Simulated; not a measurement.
# Rb2F6Ge, a composed functional: a self-consistent calculation at fixed positions

Program: an electronic-structure code (development build), plane waves with its own PAW datasets. The cell is strained, with displaced atoms. It was generated, and needn't be a real material.

## Input

Lengths are in Å, energies in eV and positions fractional. Keys for the starting density, mixing and convergence are left out.

```yaml
crystal:
  lattice:
    - [5.861628, -0.054339, -0.060518]
    - [-2.977873, 5.13933, -0.03214]
    - [-0.049808, -0.0593, 4.807386]
  atoms:
    - { symbol: Rb, position: [0.326056, 0.659692, 0.70812] }
    - { symbol: Rb, position: [0.683029, 0.347056, 0.305055] }
    - { symbol: F, position: [0.155016, 0.849377, 0.196628] }
    - { symbol: F, position: [0.132193, 0.258749, 0.230776] }
    - { symbol: F, position: [0.710672, 0.854294, 0.266904] }
    - { symbol: F, position: [0.848785, 0.11991, 0.784696] }
    - { symbol: F, position: [0.28815, 0.116949, 0.730924] }
    - { symbol: F, position: [0.84354, 0.704518, 0.810663] }
    - { symbol: Ge, position: [0.965474, 0.013004, 0.020153] }
kpoints:
  mp_grid: { grid: [2, 2, 3], shift: [0, 0, 0] }
magnetization:
  spin_polarized: false
scf:
  occupations: { method: fermi_dirac }
hamiltonian:
  pseudopotentials: { kind: paw }
  xc:
    exchange: pbe
    correlation: pbe
    exx: { coeff: 0.314, omega: 0.18 }
total_charge: 1
basis:
  ecutwfc: 420
```

## Result

The hybrid ran on the mesh above. Its free energy and density were then corrected to a 4×4×4 mesh, by adding the change that a PBE run showed between the two meshes.

- Free energy: -15692.2529 eV per cell, -1743.5837 eV per atom (its zero depends on the PAW datasets)
- Valence electrons: 73
- k-points at the start of the run: 8
- Spin: not polarised

Electrons near each atom are the smooth valence density's integral over a sphere (radii in Å: Rb 1.40, F 0.96, Ge 1.40). The spheres may overlap, only waves up to 11 Å⁻¹ are summed, and the values aren't ionic charges.

| Atom | Electrons |
|---|---|
| Rb 1 | 7.44 |
| Rb 2 | 7.43 |
| F 3 | 6.59 |
| F 4 | 6.89 |
| F 5 | 6.77 |
| F 6 | 6.89 |
| F 7 | 6.53 |
| F 8 | 6.67 |
| Ge 9 | 15.85 |

Long-wave Fourier components of the smooth valence density, as its integral over the cell times exp(-iG·r), in electrons:

| h k l | d, Å | Re | Im |
|---|---|---|---|
| 1 -1 0 | 5.125 | 17.2 | 2.92 |
| 0 1 0 | 5.110 | 19.4 | 0.63 |
| 1 0 0 | 5.043 | 17.8 | 3.26 |
| 0 0 1 | 4.806 | 12.6 | -1.56 |
| 0 1 -1 | 3.545 | 14.4 | 2.26 |
| 1 0 -1 | 3.533 | 12.8 | 4.75 |
| 1 -1 -1 | 3.516 | 12.1 | 3.30 |
| 1 -1 1 | 3.495 | 10.8 | 0.11 |
| 0 1 1 | 3.458 | 9.97 | 0.82 |
| 1 0 1 | 3.427 | 16.7 | 0.43 |
| 1 -2 0 | 2.970 | 8.92 | 5.16 |
| 2 -1 0 | 2.930 | 6.84 | 6.86 |
| 1 1 0 | 2.921 | 9.06 | -0.89 |
| 2 -2 0 | 2.563 | -9.47 | 7.71 |

This state isn't known to be the ground state.
